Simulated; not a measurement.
# Na2Mn2Bi5, a composed functional: a self-consistent calculation at fixed positions

Program: an electronic-structure code (development build), plane waves with its own PAW datasets. The cell is a crystal's, with a point defect. It was generated, and needn't be a real material.

## Input

Lengths are in Å, energies in eV and positions fractional. Keys for the starting density, mixing and convergence are left out.

```yaml
crystal:
  lattice:
    - [6.87729, -0.003252, 0.000576]
    - [-3.441461, 5.95716, -0.002162]
    - [-3.439041, 1.984765, 6.476647]
  atoms:
    - { symbol: Na, position: [0.138152, 0.84909, 0.442738] }
    - { symbol: Na, position: [0.853561, 0.147192, 0.577016] }
    - { symbol: Mn, position: [0.349926, 0.658222, 0.035847] }
    - { symbol: Mn, position: [0.653625, 0.342407, 0.975219] }
    - { symbol: Bi, position: [0.444565, 0.923824, 0.242264] }
    - { symbol: Bi, position: [0.057257, 0.294922, 0.223563] }
    - { symbol: Bi, position: [0.72304, 0.541727, 0.231626] }
    - { symbol: Bi, position: [0.555697, 0.079639, 0.763745] }
    - { symbol: Bi, position: [0.286881, 0.467931, 0.760597] }
kpoints:
  mp_grid: { grid: [3, 3, 3], shift: [0.0, 0.0, 0.0] }
magnetization:
  spin_polarized: false
scf:
  occupations: { method: fermi_dirac, width: 0.0162 }
  lower_state_search: "off"
hamiltonian:
  pseudopotentials: { kind: paw }
  xc: { exchange: r2scan, correlation: pbesol }
basis:
  ecutwfc: 500
```

## Result

- Free energy: -72918.9834 eV per cell, -8102.1093 eV per atom (its zero depends on the PAW datasets)
- Energy extrapolated to zero smearing: -72918.9789 eV per cell
- Valence electrons: 123
- k-points at the start of the run: 14
- Spin: not polarised

Electrons near each atom are the smooth valence density's integral over a sphere (radii in Å: Na 1.40, Mn 1.40, Bi 1.40). The spheres may overlap, only waves up to 11 Å⁻¹ are summed, and the values aren't ionic charges.

| Atom | Electrons |
|---|---|
| Na 1 | 8.44 |
| Na 2 | 8.42 |
| Mn 3 | 14.50 |
| Mn 4 | 14.52 |
| Bi 5 | 12.90 |
| Bi 6 | 12.93 |
| Bi 7 | 12.93 |
| Bi 8 | 12.92 |
| Bi 9 | 12.92 |

Long-wave Fourier components of the smooth valence density, as its integral over the cell times exp(-iG·r), in electrons:

| h k l | d, Å | Re | Im |
|---|---|---|---|
| 0 0 1 | 6.478 | 18.3 | -12.7 |
| 1 -1 -1 | 5.696 | 1.85 | 2.67 |
| 0 1 0 | 5.695 | -10.9 | -11.2 |
| 1 0 0 | 5.692 | -22.1 | -3.75 |
| 1 -1 0 | 5.080 | -26.1 | 11.5 |
| 1 0 -1 | 5.077 | -25.5 | 11.0 |
| 0 1 1 | 5.076 | -9.03 | 1.48 |
| 0 1 -1 | 3.766 | -34.2 | -5.36 |
| 1 -1 -2 | 3.764 | -18.8 | -10.7 |
| 1 0 1 | 3.764 | -20.8 | -8.31 |
| 1 -2 -1 | 3.440 | 9.97 | -8.16 |
| 2 -1 -1 | 3.439 | 17.1 | 7.40 |
| 1 1 0 | 3.437 | 18.3 | -6.88 |
| 1 -1 1 | 3.256 | -11.2 | 0.61 |

This state isn't known to be the ground state.
